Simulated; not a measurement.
# O6SBa2Re, PBE: a self-consistent calculation at fixed positions

Program: an electronic-structure code (development build), plane waves with its own PAW datasets. The cell is a known structure type with other elements put in, at an estimated volume. It was generated, and needn't be a real material.

## Input

Lengths are in Å, energies in eV and positions fractional. Keys for the starting density, mixing and convergence are left out.

```yaml
crystal:
  lattice:
    - [0.0, 4.118831, 4.118831]
    - [4.118831, 0.0, 4.118831]
    - [4.118831, 4.118831, 0.0]
  atoms:
    - { symbol: O, position: [0.75, 0.25, 0.25] }
    - { symbol: O, position: [0.25, 0.75, 0.25] }
    - { symbol: O, position: [0.25, 0.75, 0.75] }
    - { symbol: O, position: [0.75, 0.25, 0.75] }
    - { symbol: O, position: [0.25, 0.25, 0.75] }
    - { symbol: O, position: [0.75, 0.75, 0.25] }
    - { symbol: S, position: [0.5, 0.5, 0.5] }
    - { symbol: Ba, position: [0.25, 0.25, 0.25] }
    - { symbol: Ba, position: [0.75, 0.75, 0.75] }
    - { symbol: Re, position: [0.0, 0.0, 0.0] }
kpoints:
  mp_grid: { grid: [4, 4, 4], shift: [0.0, 0.0, 0.0] }
magnetization:
  spin_polarized: false
scf:
  occupations: { method: fermi_dirac }
  lower_state_search: "off"
hamiltonian:
  pseudopotentials: { kind: paw }
  xc: pbe
basis:
  ecutwfc: 420
```

## Result

- Free energy: -27074.0528 eV per cell, -2707.4053 eV per atom (its zero depends on the PAW datasets)
- Energy extrapolated to zero smearing: -27073.9299 eV per cell
- Valence electrons: 77
- k-points at the start of the run: 8
- Spin: not polarised

Electrons near each atom are the smooth valence density's integral over a sphere (radii in Å: O 0.95, S 1.32, Ba 1.40, Re 1.40). The spheres may overlap, only waves up to 11 Å⁻¹ are summed, and the values aren't ionic charges.

| Atom | Electrons |
|---|---|
| O 1 | 5.62 |
| O 2 | 5.62 |
| O 3 | 5.62 |
| O 4 | 5.62 |
| O 5 | 5.62 |
| O 6 | 5.62 |
| S 7 | 5.18 |
| Ba 8 | 7.38 |
| Ba 9 | 7.38 |
| Re 10 | 13.81 |

Long-wave Fourier components of the smooth valence density, as its integral over the cell times exp(-iG·r), in electrons:

| h k l | d, Å | Re | Im |
|---|---|---|---|
| 0 1 0 | 4.756 | 7.31 | 0.00 |
| 1 0 0 | 4.756 | 7.31 | 0.00 |
| 1 1 1 | 4.756 | 7.31 | 0.00 |
| 0 0 1 | 4.756 | 7.31 | 0.00 |
| 0 1 1 | 4.119 | 13.5 | 0.00 |
| 1 0 1 | 4.119 | 13.5 | 0.00 |
| 1 1 0 | 4.119 | 13.5 | 0.00 |
| 1 -1 0 | 2.913 | 7.71 | 0.00 |
| 0 1 -1 | 2.913 | 7.71 | 0.00 |
| 1 0 -1 | 2.913 | 7.71 | 0.00 |
| 1 2 1 | 2.913 | 7.71 | 0.00 |
| 2 1 1 | 2.913 | 7.71 | 0.00 |
| 1 1 2 | 2.913 | 7.71 | 0.00 |
| 0 1 2 | 2.484 | 4.87 | 0.00 |

This state isn't known to be the ground state.
